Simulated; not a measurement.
# Rh6Pa2, r2SCAN: a self-consistent calculation at fixed positions

Program: an electronic-structure code (development build), plane waves with its own PAW datasets. The cell is strained, with displaced atoms. It was generated, and needn't be a real material.

## Input

Lengths are in Å, energies in eV and positions fractional. Keys for the starting density, mixing and convergence are left out.

```yaml
crystal:
  lattice:
    - [4.149111, 0.047089, -3.940821]
    - [0.03873, 4.316635, -0.008359]
    - [4.202577, 0.030371, 3.994287]
  atoms:
    - { symbol: Rh, position: [0.238965, 0.467329, 0.737472] }
    - { symbol: Rh, position: [0.743168, 0.485394, 0.229167] }
    - { symbol: Rh, position: [0.976725, 0.978757, 0.498168] }
    - { symbol: Rh, position: [0.486144, 0.930557, 0.968639] }
    - { symbol: Rh, position: [0.238371, 0.548376, 0.252568] }
    - { symbol: Rh, position: [0.769091, 0.485665, 0.777711] }
    - { symbol: Pa, position: [0.996932, 0.028236, 0.00712] }
    - { symbol: Pa, position: [0.500106, 0.980816, 0.509454] }
kpoints:
  mp_grid: { grid: [3, 4, 3], shift: [0.5, 0.5, 0.0] }
magnetization:
  spin_polarized: false
scf:
  occupations: { method: fermi_dirac, width: 0.0307 }
  lower_state_search: "off"
hamiltonian:
  pseudopotentials: { kind: paw }
  xc: r2scan
basis:
  ecutwfc: 500
```

## Result

- Free energy: -65812.5489 eV per cell, -8226.5686 eV per atom (its zero depends on the PAW datasets)
- Energy extrapolated to zero smearing: -65812.5343 eV per cell
- Valence electrons: 128
- k-points at the start of the run: 18
- Spin: not polarised

Electrons near each atom are the smooth valence density's integral over a sphere (radii in Å: Rh 1.40, Pa 1.40). The spheres may overlap, only waves up to 11 Å⁻¹ are summed, and the values aren't ionic charges.

| Atom | Electrons |
|---|---|
| Rh 1 | 16.32 |
| Rh 2 | 16.33 |
| Rh 3 | 16.34 |
| Rh 4 | 16.40 |
| Rh 5 | 16.28 |
| Rh 6 | 16.34 |
| Pa 7 | 9.85 |
| Pa 8 | 9.78 |

Long-wave Fourier components of the smooth valence density, as its integral over the cell times exp(-iG·r), in electrons:

| h k l | d, Å | Re | Im |
|---|---|---|---|
| 0 0 1 | 5.790 | 2.85 | 2.76 |
| 1 0 0 | 5.714 | 3.17 | 1.02 |
| 0 1 0 | 4.316 | -12.2 | 5.86 |
| 1 0 1 | 4.175 | -10.8 | 0.86 |
| 1 0 -1 | 3.967 | -11.8 | 3.68 |
| 0 1 1 | 3.477 | 1.20 | 3.34 |
| 1 1 0 | 3.470 | 1.90 | -4.95 |
| 0 1 -1 | 3.445 | -8.69 | -0.52 |
| 1 -1 0 | 3.419 | -5.19 | 5.39 |
| 1 1 1 | 3.029 | -8.66 | -22.5 |
| 1 -1 1 | 2.974 | -13.7 | 0.68 |
| 1 1 -1 | 2.927 | -11.2 | -2.99 |
| 1 -1 -1 | 2.915 | -10.4 | -1.56 |
| 0 0 2 | 2.895 | -11.9 | 2.92 |

This state isn't known to be the ground state.
